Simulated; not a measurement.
# Se4Sb2Zn, a composed functional: a self-consistent calculation at fixed positions

Program: an electronic-structure code (development build), plane waves with its own PAW datasets. The cell is a known structure type with other elements put in, at an estimated volume. It was generated, and needn't be a real material.

## Input

Lengths are in Å, energies in eV and positions fractional. Keys for the starting density, mixing and convergence are left out.

```yaml
crystal:
  lattice:
    - [0.0, 5.774183, 0.0]
    - [5.774183, 0.0, 0.0]
    - [2.887092, 2.887092, -5.773172]
  atoms:
    - { symbol: Se, position: [0.35, 0.39, 0.74] }
    - { symbol: Se, position: [0.61, 0.09, 0.26] }
    - { symbol: Se, position: [0.91, 0.87, 0.74] }
    - { symbol: Se, position: [0.13, 0.65, 0.26] }
    - { symbol: Sb, position: [0.75, 0.25, 0.5] }
    - { symbol: Zn, position: [0.0, 0.0, 0.0] }
    - { symbol: Sb, position: [0.5, 0.5, 0.0] }
kpoints:
  mp_grid: { grid: [4, 4, 3], shift: [0.0, 0.0, 0.5] }
magnetization:
  spin_polarized: false
scf:
  occupations: { method: gaussian, width: 0.0351 }
  lower_state_search: "off"
hamiltonian:
  pseudopotentials: { kind: paw }
  xc: { exchange: r2scan, correlation: pbe }
basis:
  ecutwfc: 500
```

## Result

- Free energy: -38232.9651 eV per cell, -5461.8522 eV per atom (its zero depends on the PAW datasets)
- Energy extrapolated to zero smearing: -38232.9650 eV per cell
- Valence electrons: 106
- k-points at the start of the run: 26
- Spin: not polarised

Electrons near each atom are the smooth valence density's integral over a sphere (radii in Å: Se 1.40, Sb 1.40, Zn 1.40). The spheres may overlap, only waves up to 11 Å⁻¹ are summed, and the values aren't ionic charges.

| Atom | Electrons |
|---|---|
| Se 1 | 15.15 |
| Se 2 | 15.15 |
| Se 3 | 15.15 |
| Se 4 | 15.15 |
| Sb 5 | 13.05 |
| Zn 6 | 11.25 |
| Sb 7 | 13.05 |

Long-wave Fourier components of the smooth valence density, as its integral over the cell times exp(-iG·r), in electrons:

| h k l | d, Å | Re | Im |
|---|---|---|---|
| 0 0 1 | 5.773 | 7.03 | 0.00 |
| 0 1 1 | 5.164 | 0.71 | 6.91 |
| 1 0 1 | 5.164 | 0.71 | -6.91 |
| 0 1 0 | 5.164 | 0.71 | -6.91 |
| 1 0 0 | 5.164 | 0.71 | 6.91 |
| 1 1 1 | 4.083 | 8.91 | 0.00 |
| 1 -1 0 | 4.083 | 8.91 | 0.00 |
| 1 1 0 | 3.333 | 28.0 | 45.7 |
| 1 -1 1 | 3.333 | 28.0 | 45.7 |
| 1 -1 -1 | 3.333 | 28.0 | -45.7 |
| 1 1 2 | 3.333 | 28.0 | -45.7 |
| 0 1 2 | 3.203 | -2.76 | -12.8 |
| 0 1 -1 | 3.203 | -2.76 | 12.8 |
| 1 0 2 | 3.203 | -2.76 | 12.8 |

This state isn't known to be the ground state.
